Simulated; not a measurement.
# Pb2Ni3S2, r2SCAN: a self-consistent calculation at fixed positions

Program: an electronic-structure code (development build), plane waves with its own PAW datasets. The cell matches entry 9000048 of the Crystallography Open Database, at 1.016 times its volume per atom.

## Input

Lengths are in Å, energies in eV and positions fractional. Keys for the starting density, mixing and convergence are left out.

```yaml
crystal:
  lattice:
    - [5.60526401, 0.0, 0.0]
    - [2.802632, 4.85430338, 0.0]
    - [2.802632, 1.61809778, 4.57667393]
  atoms:
    - { symbol: Pb, position: [0.0, 0.0, 0.0] }
    - { symbol: Pb, position: [0.5, 0.5, 0.5] }
    - { symbol: Ni, position: [0.5, 0.0, 0.0] }
    - { symbol: Ni, position: [0.0, 0.5, 0.0] }
    - { symbol: Ni, position: [0.0, 0.0, 0.5] }
    - { symbol: S, position: [0.285, 0.285, 0.285] }
    - { symbol: S, position: [0.715, 0.715, 0.715] }
kpoints:
  mp_grid: { grid: [4, 4, 4], shift: [0.0, 0.0, 0.0] }
magnetization:
  spin_polarized: true
scf:
  occupations: { method: fermi_dirac }
hamiltonian:
  pseudopotentials: { kind: paw }
  xc: r2scan
basis:
  ecutwfc: 500
```

## Result

- Free energy: -43191.4808 eV per cell, -6170.2115 eV per atom (its zero depends on the PAW datasets)
- Energy extrapolated to zero smearing: -43191.4183 eV per cell
- Valence electrons: 94
- k-points at the start of the run: 13
- Spin: collinear, with every site's spin moment under 0.01 μB

Electrons near each atom are the smooth valence density's integral over a sphere (radii in Å: Pb 1.40, Ni 1.38, S 1.32). The spheres may overlap, only waves up to 11 Å⁻¹ are summed, and the values aren't ionic charges.

| Atom | Electrons |
|---|---|
| Pb 1 | 11.99 |
| Pb 2 | 12.03 |
| Ni 3 | 17.70 |
| Ni 4 | 17.70 |
| Ni 5 | 17.70 |
| S 6 | 5.39 |
| S 7 | 5.39 |

Long-wave Fourier components of the smooth valence density, as its integral over the cell times exp(-iG·r), in electrons:

| h k l | d, Å | Re | Im |
|---|---|---|---|
| 1 1 1 | 4.577 | -42.3 | 0.00 |
| 0 0 1 | 4.577 | 14.0 | 0.00 |
| 1 0 0 | 4.577 | 14.0 | 0.00 |
| 0 1 0 | 4.577 | 14.0 | 0.00 |
| 0 1 1 | 3.963 | -3.05 | 0.00 |
| 1 0 1 | 3.963 | -3.05 | 0.00 |
| 1 1 0 | 3.963 | -3.05 | 0.00 |
| 1 1 2 | 2.803 | 3.59 | 0.00 |
| 1 2 1 | 2.803 | 3.59 | 0.00 |
| 2 1 1 | 2.803 | 3.59 | 0.00 |
| 0 1 -1 | 2.803 | 5.22 | 0.00 |
| 1 0 -1 | 2.803 | 5.22 | 0.00 |
| 1 -1 0 | 2.803 | 5.22 | 0.00 |
| 1 2 2 | 2.390 | 8.99 | 0.00 |

This state isn't known to be the ground state.
